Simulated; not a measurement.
# As8Cu4, a composed functional: a self-consistent calculation at fixed positions

Program: an electronic-structure code (development build), plane waves with its own PAW datasets. The cell is disordered. It was generated, and needn't be a real material.

## Input

Lengths are in Å, energies in eV and positions fractional. Keys for the starting density, mixing and convergence are left out.

```yaml
crystal:
  lattice:
    - [5.803774, -0.258511, -1.123311]
    - [0.881512, 6.121163, -0.895585]
    - [-0.304489, 0.246542, 6.340981]
  atoms:
    - { symbol: As, position: [0.316973, 0.168057, 0.18233] }
    - { symbol: As, position: [0.437138, 0.7707, 0.302481] }
    - { symbol: As, position: [0.108165, 0.868003, 0.931572] }
    - { symbol: As, position: [0.977541, 0.267719, 0.839123] }
    - { symbol: Cu, position: [0.100502, 0.53376, 0.349249] }
    - { symbol: Cu, position: [0.575324, 0.352513, 0.545079] }
    - { symbol: Cu, position: [0.664743, 0.393176, 0.146104] }
    - { symbol: Cu, position: [0.711058, 0.681215, 0.867723] }
    - { symbol: As, position: [0.366935, 0.978141, 0.68523] }
    - { symbol: As, position: [0.778784, 0.944331, 0.586517] }
    - { symbol: As, position: [0.943755, 0.032444, 0.265971] }
    - { symbol: As, position: [0.302579, 0.501319, 0.815303] }
kpoints:
  mp_grid: { grid: [3, 3, 3], shift: [0.0, 0.5, 0.5] }
magnetization:
  spin_polarized: false
scf:
  occupations: { method: fermi_dirac, width: 0.0506 }
  lower_state_search: "off"
hamiltonian:
  pseudopotentials: { kind: paw }
  xc: { exchange: r2scan, correlation: pbesol }
basis:
  ecutwfc: 500
```

## Result

- Free energy: -65497.2872 eV per cell, -5458.1073 eV per atom (its zero depends on the PAW datasets)
- Energy extrapolated to zero smearing: -65497.2720 eV per cell
- Valence electrons: 196
- k-points at the start of the run: 14
- Spin: not polarised

Electrons near each atom are the smooth valence density's integral over a sphere (radii in Å: As 1.40, Cu 1.40). The spheres may overlap, only waves up to 11 Å⁻¹ are summed, and the values aren't ionic charges.

| Atom | Electrons |
|---|---|
| As 1 | 14.08 |
| As 2 | 13.99 |
| As 3 | 14.25 |
| As 4 | 14.04 |
| Cu 5 | 18.08 |
| Cu 6 | 18.29 |
| Cu 7 | 18.27 |
| Cu 8 | 18.26 |
| As 9 | 13.93 |
| As 10 | 14.11 |
| As 11 | 13.95 |
| As 12 | 14.00 |

Long-wave Fourier components of the smooth valence density, as its integral over the cell times exp(-iG·r), in electrons:

| h k l | d, Å | Re | Im |
|---|---|---|---|
| 0 1 0 | 6.179 | -7.71 | -3.37 |
| 0 0 1 | 6.148 | 3.04 | -0.16 |
| 1 0 0 | 5.718 | -7.29 | 1.39 |
| 1 0 -1 | 4.762 | 20.7 | 0.27 |
| 0 1 -1 | 4.558 | 5.29 | -0.78 |
| 1 1 0 | 4.422 | 17.1 | -4.68 |
| 0 1 1 | 4.183 | -15.9 | 8.94 |
| 1 1 -1 | 4.078 | -0.11 | -16.7 |
| 1 -1 0 | 4.003 | 11.1 | -8.12 |
| 1 0 1 | 3.780 | 6.44 | -5.50 |
| 1 -1 -1 | 3.526 | 23.8 | -24.6 |
| 1 1 1 | 3.244 | 4.91 | -35.4 |
| 1 -1 1 | 3.206 | 10.7 | -1.15 |
| 0 2 0 | 3.089 | 14.4 | 22.7 |

This state isn't known to be the ground state.
